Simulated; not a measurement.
# O3VCu, r2SCAN +U: a self-consistent calculation at fixed positions

Program: an electronic-structure code (development build), plane waves with its own PAW datasets. The cell matches entry 1526340 of the Crystallography Open Database, at 1.030 times its volume per atom.

## Input

Lengths are in Å, energies in eV and positions fractional. Keys for the starting density, mixing and convergence are left out.

```yaml
crystal:
  lattice:
    - [5.01413395, 0.0, 0.0]
    - [2.39782782, 4.90107708, 0.0]
    - [-2.43026829, 1.15813102, 4.17111589]
  atoms:
    - { symbol: O, position: [0.3546, 0.2248, 0.9717] }
    - { symbol: V, position: [0.2087, 0.9368, 0.852] }
    - { symbol: O, position: [0.0112, 0.7636, 0.5628] }
    - { symbol: O, position: [0.2734, 0.7679, 0.2073] }
    - { symbol: Cu, position: [0.2214, 0.429, 0.3612] }
kpoints:
  mp_grid: { grid: [5, 4, 4], shift: [0.5, 0.5, 0.0] }
magnetization:
  spin_polarized: true
scf:
  occupations: { method: cold, width: 0.017 }
hamiltonian:
  pseudopotentials: { kind: paw }
  xc: r2scan
  hubbard:
    projectors: all-electron-ortho-atomic
    sites:
      - { species: Cu, l: d, u_eff: 2.95 }
      - { species: V, l: d, u_eff: 1.38 }
basis:
  ecutwfc: 500
```

## Result

- Free energy: -11247.1556 eV per cell, -2249.4311 eV per atom (its zero depends on the PAW datasets)
- Energy extrapolated to zero smearing: -11247.1556 eV per cell
- Valence electrons: 50
- k-points at the start of the run: 40
- Spin: collinear
- Total spin moment of the cell: about 0.0 μB

Electrons near each atom are the smooth valence density's integral over a sphere (radii in Å: O 0.95, V 1.40, Cu 1.40). The spheres may overlap, only waves up to 11 Å⁻¹ are summed, and the values aren't ionic charges. The spin moments are the program's own, from other spheres that don't overlap.

| Atom | Electrons | Spin moment, μB |
|---|---|---|
| O 1 | 5.43 | -0.46 |
| V 2 | 12.62 | 1.01 |
| O 3 | 5.52 | -0.42 |
| O 4 | 5.53 | -0.37 |
| Cu 5 | 17.87 | -0.30 |

Long-wave Fourier components of the smooth valence density, as the integral over the cell of the density times exp(-iG·r), in electrons:

| h k l | d, Å | Re | Im |
|---|---|---|---|
| 0 1 0 | 4.722 | -3.67 | 2.29 |
| 0 0 1 | 4.171 | -2.76 | -6.72 |
| 1 0 -1 | 4.131 | 0.22 | -2.60 |
| 1 1 0 | 4.130 | -2.24 | 11.8 |
| 1 0 0 | 3.784 | 6.42 | -33.8 |
| 1 1 -1 | 3.663 | -6.40 | -21.3 |
| 0 1 1 | 3.648 | 10.4 | 15.4 |
| 0 1 -1 | 2.779 | 16.8 | -16.4 |
| 1 -1 -1 | 2.749 | -20.1 | -13.2 |
| 1 2 0 | 2.701 | 17.6 | -1.53 |
| 1 1 1 | 2.519 | 14.8 | -6.83 |
| 2 1 -1 | 2.506 | -13.2 | -4.33 |
| 1 0 -2 | 2.482 | -18.3 | 3.56 |
| 1 -1 0 | 2.420 | 1.38 | -0.58 |

This state isn't known to be the ground state.
